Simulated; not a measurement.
# C6NOH7, RPBE: a self-consistent calculation at fixed positions

Program: an electronic-structure code (development build), plane waves with its own PAW datasets. The system is an isolated atom, molecule or cluster in a periodic box.

## Input

Lengths are in Å, energies in eV and positions fractional. Keys for the starting density, mixing and convergence are left out.

```yaml
crystal:
  lattice:
    - [13.308412, 0.0, 0.0]
    - [0.0, 9.582727, 0.0]
    - [0.0, 0.0, 13.213846]
  atoms:
    - { symbol: C, position: [0.433031031, 0.498935208, 0.570232157] }
    - { symbol: C, position: [0.536230978, 0.531959762, 0.606190051] }
    - { symbol: C, position: [0.611081817, 0.542798167, 0.540000227] }
    - { symbol: C, position: [0.601017296, 0.516996533, 0.431934592] }
    - { symbol: C, position: [0.493760919, 0.471944003, 0.398029944] }
    - { symbol: C, position: [0.422630447, 0.462728385, 0.480000191] }
    - { symbol: "N", position: [0.673582766, 0.537295368, 0.363416538] }
    - { symbol: O, position: [0.321157949, 0.422121358, 0.453203696] }
    - { symbol: H, position: [0.379891881, 0.485877711, 0.628166455] }
    - { symbol: H, position: [0.550960787, 0.561389123, 0.69387611] }
    - { symbol: H, position: [0.687912296, 0.568462172, 0.564946884] }
    - { symbol: H, position: [0.48721121, 0.451991765, 0.325028177] }
    - { symbol: H, position: [0.696051349, 0.433123508, 0.345007493] }
    - { symbol: H, position: [0.636263522, 0.577878642, 0.30612389] }
    - { symbol: H, position: [0.303948651, 0.495760908, 0.394251554] }
kpoints:
  mp_grid: { grid: [1, 1, 1], shift: [0.0, 0.0, 0.0] }
magnetization:
  spin_polarized: false
scf:
  occupations: { method: fixed }
  lower_state_search: "off"
hamiltonian:
  pseudopotentials: { kind: paw }
  xc: rpbe
basis:
  ecutwfc: 420
```

## Result

- Free energy: -2577.6957 eV per cell, -171.8464 eV per atom (its zero depends on the PAW datasets)
- Valence electrons: 42
- k-points at the start of the run: 1
- Spin: not polarised

Electrons near each atom are the smooth valence density's integral over a sphere (radii in Å: C 1.06, N 1.02, O 0.95, H 0.66). The spheres may overlap, only waves up to 11 Å⁻¹ are summed, and the values aren't ionic charges.

| Atom | Electrons |
|---|---|
| C 1 | 4.91 |
| C 2 | 4.53 |
| C 3 | 4.72 |
| C 4 | 4.73 |
| C 5 | 4.51 |
| C 6 | 5.00 |
| N 7 | 5.63 |
| O 8 | 5.83 |
| H 9 | 0.92 |
| H 10 | 0.75 |
| H 11 | 0.86 |
| H 12 | 1.01 |
| H 13 | 0.87 |
| H 14 | 1.03 |
| H 15 | 0.82 |

Long-wave Fourier components of the smooth valence density, as its integral over the cell times exp(-iG·r), in electrons:

| h k l | d, Å | Re | Im |
|---|---|---|---|
| 1 0 0 | 13.308 | -29.8 | 2.28 |
| 0 0 1 | 13.214 | -33.9 | -5.87 |
| 0 1 0 | 9.583 | -38.2 | -0.65 |
| 1 0 1 | 9.377 | 26.5 | 2.17 |
| 1 0 -1 | 9.377 | 21.5 | -2.17 |
| 1 1 0 | 7.777 | 21.7 | -2.31 |
| 1 -1 0 | 7.777 | 32.9 | -2.40 |
| 0 1 1 | 7.758 | 29.3 | 6.45 |
| 0 1 -1 | 7.758 | 32.3 | -4.10 |
| 1 1 1 | 6.702 | -18.4 | -0.83 |
| 1 1 -1 | 6.702 | -16.2 | 0.60 |
| 1 -1 1 | 6.702 | -30.5 | -2.50 |
| 1 -1 -1 | 6.702 | -23.0 | 3.84 |
| 2 0 0 | 6.654 | 6.16 | -2.93 |

This state isn't known to be the ground state.
